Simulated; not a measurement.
# Se2Ni2Y, PBEsol: a self-consistent calculation at fixed positions

Program: an electronic-structure code (development build), plane waves with its own PAW datasets. The cell is a known structure type with other elements put in, then strained and with its atoms displaced. It was generated, and needn't be a real material.

## Input

Lengths are in Å, energies in eV and positions fractional. Keys for the starting density, mixing and convergence are left out.

```yaml
crystal:
  lattice:
    - [0.002572, 4.328062, 0.04002]
    - [4.071972, 0.002572, -0.017129]
    - [2.057983, 2.116927, -5.112259]
  atoms:
    - { symbol: Se, position: [0.35136, 0.365835, 0.273507] }
    - { symbol: Se, position: [0.645436, 0.625641, 0.744643] }
    - { symbol: Ni, position: [0.739603, 0.243222, 0.504303] }
    - { symbol: Ni, position: [0.271472, 0.770161, 0.467254] }
    - { symbol: "Y", position: [0.034164, 0.984068, 0.026975] }
kpoints:
  mp_grid: { grid: [5, 5, 4], shift: [0.0, 0.0, 0.0] }
magnetization:
  spin_polarized: false
scf:
  occupations: { method: methfessel_paxton, width: 0.0465 }
  lower_state_search: "off"
hamiltonian:
  pseudopotentials: { kind: paw }
  xc: pbesol
basis:
  ecutwfc: 420
```

## Result

- Free energy: -26256.3551 eV per cell, -5251.2710 eV per atom (its zero depends on the PAW datasets)
- Energy extrapolated to zero smearing: -26256.3550 eV per cell
- Valence electrons: 79
- k-points at the start of the run: 51
- Spin: not polarised

Electrons near each atom are the smooth valence density's integral over a sphere (radii in Å: Se 1.40, Ni 1.38, Y 1.40). The spheres may overlap, only waves up to 11 Å⁻¹ are summed, and the values aren't ionic charges.

| Atom | Electrons |
|---|---|
| Se 1 | 15.36 |
| Se 2 | 15.19 |
| Ni 3 | 17.78 |
| Ni 4 | 17.89 |
| Y 5 | 8.75 |

Long-wave Fourier components of the smooth valence density, as its integral over the cell times exp(-iG·r), in electrons:

| h k l | d, Å | Re | Im |
|---|---|---|---|
| 0 0 1 | 5.123 | -26.6 | -4.13 |
| 1 0 0 | 4.013 | -11.6 | -1.52 |
| 1 0 1 | 3.960 | -12.8 | -1.76 |
| 0 1 1 | 3.795 | -8.90 | 0.06 |
| 0 1 0 | 3.773 | -7.87 | 0.12 |
| 1 1 1 | 2.967 | -0.70 | -2.24 |
| 1 -1 0 | 2.963 | -0.88 | -2.17 |
| 1 0 -1 | 2.706 | 27.2 | 0.27 |
| 1 0 2 | 2.657 | 21.7 | -3.40 |
| 0 1 2 | 2.627 | 16.3 | -2.96 |
| 0 1 -1 | 2.606 | 14.5 | 3.14 |
| 1 -1 -1 | 2.586 | 25.3 | -2.86 |
| 1 1 0 | 2.575 | 25.6 | -2.53 |
| 0 0 2 | 2.562 | 8.91 | 5.12 |

This state isn't known to be the ground state.
